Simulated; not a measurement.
# Li4Te2O6Y6C6I6, r2SCAN: a self-consistent calculation at fixed positions

Program: an electronic-structure code (development build), plane waves with its own PAW datasets. The cell is a stack of two films. It was generated, and needn't be a real material.

## Input

Lengths are in Å, energies in eV and positions fractional. Keys for the starting density, mixing and convergence are left out.

```yaml
crystal:
  lattice:
    - [4.589121, 0.017131, 0.017382]
    - [-0.324366, 12.490485, -0.031388]
    - [0.053922, -0.034163, 14.419983]
  atoms:
    - { symbol: Li, position: [0.311112, 0.035041, 0.158067] }
    - { symbol: Li, position: [0.624492, 0.907924, 0.09758] }
    - { symbol: Li, position: [0.131312, 0.869902, 0.257226] }
    - { symbol: Li, position: [0.826933, 0.992486, 0.314454] }
    - { symbol: Te, position: [0.822176, 0.154257, 0.060276] }
    - { symbol: Te, position: [0.620166, 0.763795, 0.342774] }
    - { symbol: O, position: [0.682107, 0.045276, 0.151885] }
    - { symbol: O, position: [0.261435, 0.913026, 0.08098] }
    - { symbol: O, position: [0.757671, 0.86453, 0.255842] }
    - { symbol: O, position: [0.206115, 0.009698, 0.329738] }
    - { symbol: O, position: [0.206051, 0.126237, 0.049564] }
    - { symbol: O, position: [0.257174, 0.782792, 0.348777] }
    - { symbol: "Y", position: [0.904435, 0.891978, 0.582333] }
    - { symbol: "Y", position: [0.482421, 0.89179, 0.751131] }
    - { symbol: "Y", position: [0.026166, 0.901066, 0.929214] }
    - { symbol: "Y", position: [0.467862, 0.159463, 0.522498] }
    - { symbol: "Y", position: [0.061495, 0.165451, 0.695147] }
    - { symbol: "Y", position: [0.605417, 0.180369, 0.883572] }
    - { symbol: C, position: [0.813876, 0.990625, 0.45219] }
    - { symbol: C, position: [0.324149, 0.994838, 0.627351] }
    - { symbol: C, position: [0.919235, 0.99911, 0.808634] }
    - { symbol: C, position: [0.032772, 0.050781, 0.472485] }
    - { symbol: C, position: [0.589312, 0.059079, 0.653134] }
    - { symbol: C, position: [0.123777, 0.061755, 0.820459] }
    - { symbol: I, position: [0.967592, 0.36397, 0.582469] }
    - { symbol: I, position: [0.551101, 0.367359, 0.755772] }
    - { symbol: I, position: [0.099867, 0.373932, 0.933564] }
    - { symbol: I, position: [0.470433, 0.687282, 0.519221] }
    - { symbol: I, position: [0.986519, 0.707672, 0.702488] }
    - { symbol: I, position: [0.538353, 0.696222, 0.873414] }
kpoints:
  mp_grid: { grid: [4, 2, 2], shift: [0.5, 0.5, 0.5] }
magnetization:
  spin_polarized: false
scf:
  occupations: { method: fermi_dirac, width: 0.0601 }
  lower_state_search: "off"
hamiltonian:
  pseudopotentials: { kind: paw }
  xc: r2scan
basis:
  ecutwfc: 500
```

## Result

- Free energy: -88058.9016 eV per cell, -2935.2967 eV per atom (its zero depends on the PAW datasets)
- Energy extrapolated to zero smearing: -88058.8248 eV per cell
- Valence electrons: 272
- k-points at the start of the run: 8
- Spin: not polarised

Electrons near each atom are the smooth valence density's integral over a sphere (radii in Å: Li 1.40, Te 1.40, O 0.95, Y 1.40, C 1.06, I 1.40). The spheres may overlap, only waves up to 11 Å⁻¹ are summed, and the values aren't ionic charges.

| Atom | Electrons |
|---|---|
| Li 1 | 4.04 |
| Li 2 | 3.86 |
| Li 3 | 4.15 |
| Li 4 | 4.04 |
| Te 5 | 14.60 |
| Te 6 | 14.98 |
| O 7 | 5.69 |
| O 8 | 5.59 |
| O 9 | 5.78 |
| O 10 | 5.47 |
| O 11 | 5.75 |
| O 12 | 5.90 |
| Y 13 | 8.94 |
| Y 14 | 8.99 |
| Y 15 | 8.83 |
| Y 16 | 8.81 |
| Y 17 | 8.96 |
| Y 18 | 8.77 |
| C 19 | 4.24 |
| C 20 | 3.95 |
| C 21 | 4.46 |
| C 22 | 4.11 |
| C 23 | 3.90 |
| C 24 | 4.44 |
| I 25 | 15.13 |
| I 26 | 15.16 |
| I 27 | 15.10 |
| I 28 | 15.17 |
| I 29 | 15.19 |
| I 30 | 15.13 |

Long-wave Fourier components of the smooth valence density, as its integral over the cell times exp(-iG·r), in electrons:

| h k l | d, Å | Re | Im |
|---|---|---|---|
| 0 0 1 | 14.419 | -7.13 | 57.1 |
| 0 1 0 | 12.492 | 59.1 | 11.4 |
| 0 1 -1 | 9.464 | -11.7 | -2.37 |
| 0 1 1 | 9.419 | 25.7 | -54.0 |
| 0 0 2 | 7.210 | 3.96 | 1.18 |
| 0 1 -2 | 6.257 | 24.7 | -10.8 |
| 0 2 0 | 6.246 | -31.9 | 11.0 |
| 0 1 2 | 6.231 | -31.7 | -36.5 |
| 0 2 -1 | 5.741 | 17.4 | 15.3 |
| 0 2 1 | 5.721 | 3.55 | -17.4 |
| 0 0 3 | 4.806 | 8.51 | 7.98 |
| 0 2 -2 | 4.732 | 9.29 | -2.90 |
| 0 2 2 | 4.710 | -9.36 | -34.7 |
| 1 0 0 | 4.588 | 0.65 | 11.8 |

This state isn't known to be the ground state.
